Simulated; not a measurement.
# F12Ga2Mn, a composed functional: a self-consistent calculation at fixed positions

Program: an electronic-structure code (development build), plane waves with its own PAW datasets. The cell is a known structure type with other elements put in, then strained and with its atoms displaced. It was generated, and needn't be a real material.

## Input

Lengths are in Å, energies in eV and positions fractional. Keys for the starting density, mixing and convergence are left out.

```yaml
crystal:
  lattice:
    - [4.998662, 0.042822, -0.14592]
    - [2.513334, 4.797969, -0.15426]
    - [-0.092061, 2.475071, 8.136951]
  atoms:
    - { symbol: F, position: [0.9469, 0.213597, 0.572549] }
    - { symbol: F, position: [0.047472, 0.770481, 0.443952] }
    - { symbol: F, position: [0.008238, 0.209753, 0.859352] }
    - { symbol: F, position: [0.000441, 0.796271, 0.120858] }
    - { symbol: Ga, position: [0.225598, 0.988875, 0.761462] }
    - { symbol: Ga, position: [0.778569, 0.021208, 0.238318] }
    - { symbol: F, position: [0.500757, 0.784193, 0.924191] }
    - { symbol: F, position: [0.488455, 0.227432, 0.069959] }
    - { symbol: Mn, position: [0.486716, 0.508031, 0.505064] }
    - { symbol: F, position: [0.457231, 0.792908, 0.626984] }
    - { symbol: F, position: [0.533795, 0.227019, 0.374544] }
    - { symbol: F, position: [0.036683, 0.776038, 0.790157] }
    - { symbol: F, position: [0.962534, 0.227958, 0.208621] }
    - { symbol: F, position: [0.407179, 0.231709, 0.696592] }
    - { symbol: F, position: [0.598124, 0.767621, 0.307144] }
kpoints:
  mp_grid: { grid: [4, 4, 3], shift: [0.0, 0.5, 0.0] }
magnetization:
  spin_polarized: false
scf:
  occupations: { method: methfessel_paxton, width: 0.0637 }
  lower_state_search: "off"
hamiltonian:
  pseudopotentials: { kind: paw }
  xc: { exchange: r2scan, correlation: pbe }
basis:
  ecutwfc: 500
```

## Result

- Free energy: -21189.8621 eV per cell, -1412.6575 eV per atom (its zero depends on the PAW datasets)
- Energy extrapolated to zero smearing: -21189.8607 eV per cell
- Valence electrons: 125
- k-points at the start of the run: 24
- Spin: not polarised

Electrons near each atom are the smooth valence density's integral over a sphere (radii in Å: F 0.96, Ga 1.40, Mn 1.40). The spheres may overlap, only waves up to 11 Å⁻¹ are summed, and the values aren't ionic charges.

| Atom | Electrons |
|---|---|
| F 1 | 6.73 |
| F 2 | 6.71 |
| F 3 | 6.78 |
| F 4 | 6.65 |
| Ga 5 | 15.49 |
| Ga 6 | 14.32 |
| F 7 | 6.72 |
| F 8 | 6.66 |
| Mn 9 | 14.17 |
| F 10 | 6.74 |
| F 11 | 6.72 |
| F 12 | 6.65 |
| F 13 | 6.69 |
| F 14 | 6.67 |
| F 15 | 6.65 |

Long-wave Fourier components of the smooth valence density, as its integral over the cell times exp(-iG·r), in electrons:

| h k l | d, Å | Re | Im |
|---|---|---|---|
| 0 0 1 | 8.172 | -13.6 | 2.01 |
| 0 1 0 | 4.592 | 22.7 | -0.32 |
| 0 1 1 | 4.578 | 11.0 | 0.31 |
| 1 1 0 | 4.432 | 20.6 | 0.40 |
| 1 0 0 | 4.348 | -6.68 | -1.73 |
| 1 0 -1 | 4.133 | -16.6 | 0.27 |
| 0 0 2 | 4.086 | -13.8 | -1.33 |
| 1 1 1 | 4.063 | 13.3 | -0.81 |
| 1 1 -1 | 3.747 | -38.5 | -0.10 |
| 0 1 -1 | 3.602 | 15.5 | -1.59 |
| 1 0 1 | 3.598 | 41.1 | 0.48 |
| 0 1 2 | 3.581 | -38.2 | 2.76 |
| 1 0 -2 | 3.260 | -15.7 | -0.43 |
| 1 1 2 | 3.159 | 13.5 | 1.07 |

This state isn't known to be the ground state.
